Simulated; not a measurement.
# C4K2Cu2, PBE: a self-consistent calculation at fixed positions

Program: an electronic-structure code (development build), plane waves with its own PAW datasets. The cell is strained, with displaced atoms. It was generated, and needn't be a real material.

## Input

Lengths are in Å, energies in eV and positions fractional. Keys for the starting density, mixing and convergence are left out.

```yaml
crystal:
  lattice:
    - [5.12673, -0.214718, 0.206667]
    - [-0.214718, 4.972196, -0.033069]
    - [0.320234, -0.05124, 7.80506]
  atoms:
    - { symbol: C, position: [0.106731, 0.489679, 0.503328] }
    - { symbol: C, position: [0.50414, 0.126531, 0.002882] }
    - { symbol: C, position: [0.875977, 0.504465, 0.498071] }
    - { symbol: C, position: [0.501513, 0.874547, 0.006183] }
    - { symbol: K, position: [0.99684, 0.00557, 0.261083] }
    - { symbol: K, position: [0.985658, 0.007493, 0.758619] }
    - { symbol: Cu, position: [0.497643, 0.491309, 0.994856] }
    - { symbol: Cu, position: [0.49784, 0.498608, 0.50114] }
kpoints:
  mp_grid: { grid: [4, 4, 3], shift: [0.0, 0.0, 0.5] }
magnetization:
  spin_polarized: false
scf:
  occupations: { method: fermi_dirac, width: 0.0528 }
  lower_state_search: "off"
hamiltonian:
  pseudopotentials: { kind: paw }
  xc: pbe
basis:
  ecutwfc: 420
```

## Result

- Free energy: -17327.0437 eV per cell, -2165.8805 eV per atom (its zero depends on the PAW datasets)
- Energy extrapolated to zero smearing: -17327.0437 eV per cell
- Valence electrons: 72
- k-points at the start of the run: 26
- Spin: not polarised

Electrons near each atom are the smooth valence density's integral over a sphere (radii in Å: C 1.06, K 1.40, Cu 1.40). The spheres may overlap, only waves up to 11 Å⁻¹ are summed, and the values aren't ionic charges.

| Atom | Electrons |
|---|---|
| C 1 | 4.35 |
| C 2 | 4.32 |
| C 3 | 4.38 |
| C 4 | 4.25 |
| K 5 | 7.80 |
| K 6 | 7.80 |
| Cu 7 | 18.89 |
| Cu 8 | 18.58 |

Long-wave Fourier components of the smooth valence density, as its integral over the cell times exp(-iG·r), in electrons:

| h k l | d, Å | Re | Im |
|---|---|---|---|
| 0 0 1 | 7.786 | -0.14 | 0.54 |
| 1 0 0 | 5.100 | -22.1 | 0.69 |
| 0 1 0 | 4.959 | -22.3 | -1.79 |
| 1 0 1 | 4.433 | -11.8 | -0.61 |
| 0 1 -1 | 4.198 | 10.4 | 0.14 |
| 0 1 1 | 4.167 | 10.7 | -1.44 |
| 1 0 -1 | 4.117 | -10.5 | 0.33 |
| 0 0 2 | 3.893 | 31.7 | 1.93 |
| 1 -1 0 | 3.715 | 35.2 | 0.48 |
| 1 -1 1 | 3.441 | -0.53 | 0.17 |
| 1 1 0 | 3.414 | 34.0 | 1.34 |
| 1 -1 -1 | 3.272 | 0.39 | -1.11 |
| 1 0 2 | 3.222 | -42.0 | 0.11 |
| 1 1 1 | 3.184 | -0.13 | 1.75 |

This state isn't known to be the ground state.
